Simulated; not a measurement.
# Cs2Ti2Cd2Te6, revPBE: a self-consistent calculation at fixed positions

Program: an electronic-structure code (development build), plane waves with its own PAW datasets. The cell is a known structure type with other elements put in, then strained and with its atoms displaced. It was generated, and needn't be a real material.

## Input

Lengths are in Å, energies in eV and positions fractional. Keys for the starting density, mixing and convergence are left out.

```yaml
crystal:
  lattice:
    - [4.402084, -0.003012, 0.003641]
    - [2.206662, -8.161547, 0.030043]
    - [-0.00954, 0.03963, -11.440218]
  atoms:
    - { symbol: Cs, position: [0.749503, 0.499878, 0.259164] }
    - { symbol: Cs, position: [0.266573, 0.47722, 0.747196] }
    - { symbol: Ti, position: [0.995334, 0.003935, 0.502353] }
    - { symbol: Ti, position: [0.989927, 0.984847, 0.997008] }
    - { symbol: Cd, position: [0.457971, 0.070861, 0.250425] }
    - { symbol: Cd, position: [0.518692, 0.927325, 0.752241] }
    - { symbol: Te, position: [0.36431, 0.246743, 0.455469] }
    - { symbol: Te, position: [0.64107, 0.748702, 0.951239] }
    - { symbol: Te, position: [0.612932, 0.749034, 0.546639] }
    - { symbol: Te, position: [0.392195, 0.234034, 0.048514] }
    - { symbol: Te, position: [0.067737, 0.864037, 0.249054] }
    - { symbol: Te, position: [0.944755, 0.117511, 0.748878] }
kpoints:
  mp_grid: { grid: [4, 3, 2], shift: [0.0, 0.5, 0.5] }
magnetization:
  spin_polarized: false
scf:
  occupations: { method: gaussian, width: 0.0294 }
  lower_state_search: "off"
hamiltonian:
  pseudopotentials: { kind: paw }
  xc: revpbe
basis:
  ecutwfc: 420
```

## Result

- Free energy: -74805.9268 eV per cell, -6233.8272 eV per atom (its zero depends on the PAW datasets)
- Energy extrapolated to zero smearing: -74805.9221 eV per cell
- Valence electrons: 178
- k-points at the start of the run: 12
- Spin: not polarised

Electrons near each atom are the smooth valence density's integral over a sphere (radii in Å: Cs 1.40, Ti 1.40, Cd 1.40, Te 1.40). The spheres may overlap, only waves up to 11 Å⁻¹ are summed, and the values aren't ionic charges.

| Atom | Electrons |
|---|---|
| Cs 1 | 6.71 |
| Cs 2 | 6.71 |
| Ti 3 | 10.43 |
| Ti 4 | 10.46 |
| Cd 5 | 18.85 |
| Cd 6 | 18.88 |
| Te 7 | 14.16 |
| Te 8 | 14.16 |
| Te 9 | 14.13 |
| Te 10 | 14.16 |
| Te 11 | 14.19 |
| Te 12 | 14.25 |

Long-wave Fourier components of the smooth valence density, as its integral over the cell times exp(-iG·r), in electrons:

| h k l | d, Å | Re | Im |
|---|---|---|---|
| 0 0 1 | 11.440 | -0.59 | 0.60 |
| 0 1 0 | 8.160 | 62.8 | 1.17 |
| 0 1 -1 | 6.665 | 12.9 | 0.71 |
| 0 1 1 | 6.622 | -9.54 | 2.54 |
| 0 0 2 | 5.720 | -9.60 | 0.54 |
| 0 1 -2 | 4.699 | -15.9 | 0.81 |
| 0 1 2 | 4.669 | -17.9 | -0.62 |
| 1 1 0 | 4.252 | -26.0 | -1.13 |
| 1 0 0 | 4.249 | -25.9 | -1.76 |
| 0 2 0 | 4.080 | -1.11 | -0.41 |
| 1 1 -1 | 3.990 | -18.2 | 2.72 |
| 1 0 1 | 3.983 | -15.0 | 2.71 |
| 1 0 -1 | 3.983 | 14.9 | 3.09 |
| 1 1 1 | 3.981 | 16.5 | 4.59 |

This state isn't known to be the ground state.
